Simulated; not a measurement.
# Au2Si2O6, r2SCAN: a self-consistent calculation at fixed positions

Program: an electronic-structure code (development build), plane waves with its own PAW datasets. The cell is a known structure type with other elements put in, at an estimated volume. It was generated, and needn't be a real material.

## Input

Lengths are in Å, energies in eV and positions fractional. Keys for the starting density, mixing and convergence are left out.

```yaml
crystal:
  lattice:
    - [2.515629, 4.357196, 0.0]
    - [-2.515629, 4.357196, 0.0]
    - [-2.515629, 1.452395, 4.667988]
  atoms:
    - { symbol: Au, position: [0.359, 0.282, 0.077] }
    - { symbol: Au, position: [0.641, 0.718, 0.923] }
    - { symbol: Si, position: [0.15363, 0.69274, 0.46089] }
    - { symbol: Si, position: [0.84637, 0.30726, 0.53911] }
    - { symbol: O, position: [0.5606, 0.2231, 0.7308] }
    - { symbol: O, position: [0.2163, 0.8298, 0.7308] }
    - { symbol: O, position: [0.9539, 0.4855, 0.7308] }
    - { symbol: O, position: [0.4394, 0.7769, 0.2692] }
    - { symbol: O, position: [0.7837, 0.1702, 0.2692] }
    - { symbol: O, position: [0.0461, 0.5145, 0.2692] }
kpoints:
  mp_grid: { grid: [4, 5, 4], shift: [0.0, 0.0, 0.0] }
magnetization:
  spin_polarized: false
scf:
  occupations: { method: tetrahedron }
  lower_state_search: "off"
hamiltonian:
  pseudopotentials: { kind: paw }
  xc: r2scan
basis:
  ecutwfc: 500
```

## Result

- Free energy: -31010.1708 eV per cell, -3101.0171 eV per atom (its zero depends on the PAW datasets)
- Valence electrons: 82
- k-points at the start of the run: 42
- Spin: not polarised

Electrons near each atom are the smooth valence density's integral over a sphere (radii in Å: Au 1.40, Si 1.40, O 0.95). The spheres may overlap, only waves up to 11 Å⁻¹ are summed, and the values aren't ionic charges.

| Atom | Electrons |
|---|---|
| Au 1 | 18.18 |
| Au 2 | 18.18 |
| Si 3 | 4.47 |
| Si 4 | 4.47 |
| O 5 | 5.79 |
| O 6 | 5.79 |
| O 7 | 5.79 |
| O 8 | 5.79 |
| O 9 | 5.79 |
| O 10 | 5.79 |

Long-wave Fourier components of the smooth valence density, as its integral over the cell times exp(-iG·r), in electrons:

| h k l | d, Å | Re | Im |
|---|---|---|---|
| 0 0 1 | 4.668 | 19.0 | 0.00 |
| 0 1 1 | 4.160 | -13.8 | 0.00 |
| 1 0 0 | 4.160 | -13.8 | 0.00 |
| 1 1 0 | 4.160 | -13.8 | 0.00 |
| 0 1 0 | 3.699 | -9.86 | 0.00 |
| 1 0 -1 | 3.699 | -9.86 | 0.00 |
| 1 1 1 | 3.699 | -9.86 | 0.00 |
| 0 1 2 | 2.729 | -18.2 | 0.00 |
| 1 1 -1 | 2.729 | -18.2 | 0.00 |
| 1 0 1 | 2.729 | -18.2 | 0.00 |
| 1 2 1 | 2.516 | 9.46 | 0.00 |
| 1 -1 -1 | 2.516 | 9.46 | 0.00 |
| 2 1 0 | 2.516 | 9.46 | 0.00 |
| 0 1 -1 | 2.356 | 3.96 | 0.00 |

This state isn't known to be the ground state.
